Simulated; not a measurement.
# Cr2F6, r2SCAN: a self-consistent calculation at fixed positions

Program: an electronic-structure code (development build), plane waves with its own PAW datasets. The cell matches entry 2102657 of the Crystallography Open Database, at 0.979 times its volume per atom.

## Input

Lengths are in Å, energies in eV and positions fractional. Keys for the starting density, mixing and convergence are left out.

```yaml
crystal:
  lattice:
    - [2.31528744, 1.33672988, 4.3659096]
    - [-2.31528744, 1.33672988, 4.3659096]
    - [0.0, -2.67345976, 4.3659096]
  atoms:
    - { symbol: Cr, position: [0.0, 0.0, 0.0] }
    - { symbol: Cr, position: [0.5, 0.5, 0.5] }
    - { symbol: F, position: [0.908, 0.592, 0.25] }
    - { symbol: F, position: [0.25, 0.908, 0.592] }
    - { symbol: F, position: [0.592, 0.25, 0.908] }
    - { symbol: F, position: [0.092, 0.408, 0.75] }
    - { symbol: F, position: [0.75, 0.092, 0.408] }
    - { symbol: F, position: [0.408, 0.75, 0.092] }
kpoints:
  mp_grid: { grid: [5, 5, 5], shift: [0.5, 0.5, 0.5] }
magnetization:
  spin_polarized: true
scf:
  occupations: { method: gaussian, width: 0.0325 }
hamiltonian:
  pseudopotentials: { kind: paw }
  xc: r2scan
basis:
  ecutwfc: 500
```

## Result

- Free energy: -11631.0956 eV per cell, -1453.8870 eV per atom (its zero depends on the PAW datasets)
- Energy extrapolated to zero smearing: -11631.0956 eV per cell
- Valence electrons: 70
- k-points at the start of the run: 63 (the crystal's symmetry wasn't imposed)
- Spin: collinear
- Total spin moment of the cell: about 0.0 μB

Electrons near each atom are the smooth valence density's integral over a sphere (radii in Å: Cr 1.40, F 0.96). The spheres may overlap, only waves up to 11 Å⁻¹ are summed, and the values aren't ionic charges. The spin moments are the program's own, from other spheres that don't overlap.

| Atom | Electrons | Spin moment, μB |
|---|---|---|
| Cr 1 | 14.61 | -2.33 |
| Cr 2 | 14.61 | 2.33 |
| F 3 | 6.82 | 0.00 |
| F 4 | 6.82 | 0.00 |
| F 5 | 6.82 | 0.00 |
| F 6 | 6.82 | 0.00 |
| F 7 | 6.82 | 0.00 |
| F 8 | 6.82 | 0.00 |

Long-wave Fourier components of the smooth valence density, as its integral over the cell times exp(-iG·r), in electrons:

| h k l | d, Å | Re | Im |
|---|---|---|---|
| 0 1 1 | 3.420 | 20.8 | 0.00 |
| 1 0 1 | 3.420 | 20.8 | 0.00 |
| 1 1 0 | 3.420 | 20.8 | 0.00 |
| 1 2 1 | 2.536 | 15.5 | 0.00 |
| 2 1 1 | 2.536 | 15.5 | 0.00 |
| 1 1 2 | 2.536 | 15.5 | 0.00 |
| 1 -1 0 | 2.315 | 1.52 | 0.00 |
| 0 1 -1 | 2.315 | 1.52 | 0.00 |
| 1 0 -1 | 2.315 | 1.52 | 0.00 |
| 2 2 2 | 2.183 | -11.8 | 0.00 |
| 2 0 1 | 2.046 | 21.3 | 0.00 |
| 0 2 1 | 2.046 | -21.3 | 0.00 |
| 0 1 2 | 2.046 | 21.3 | 0.00 |
| 1 2 0 | 2.046 | 21.3 | 0.00 |

This state isn't known to be the ground state.
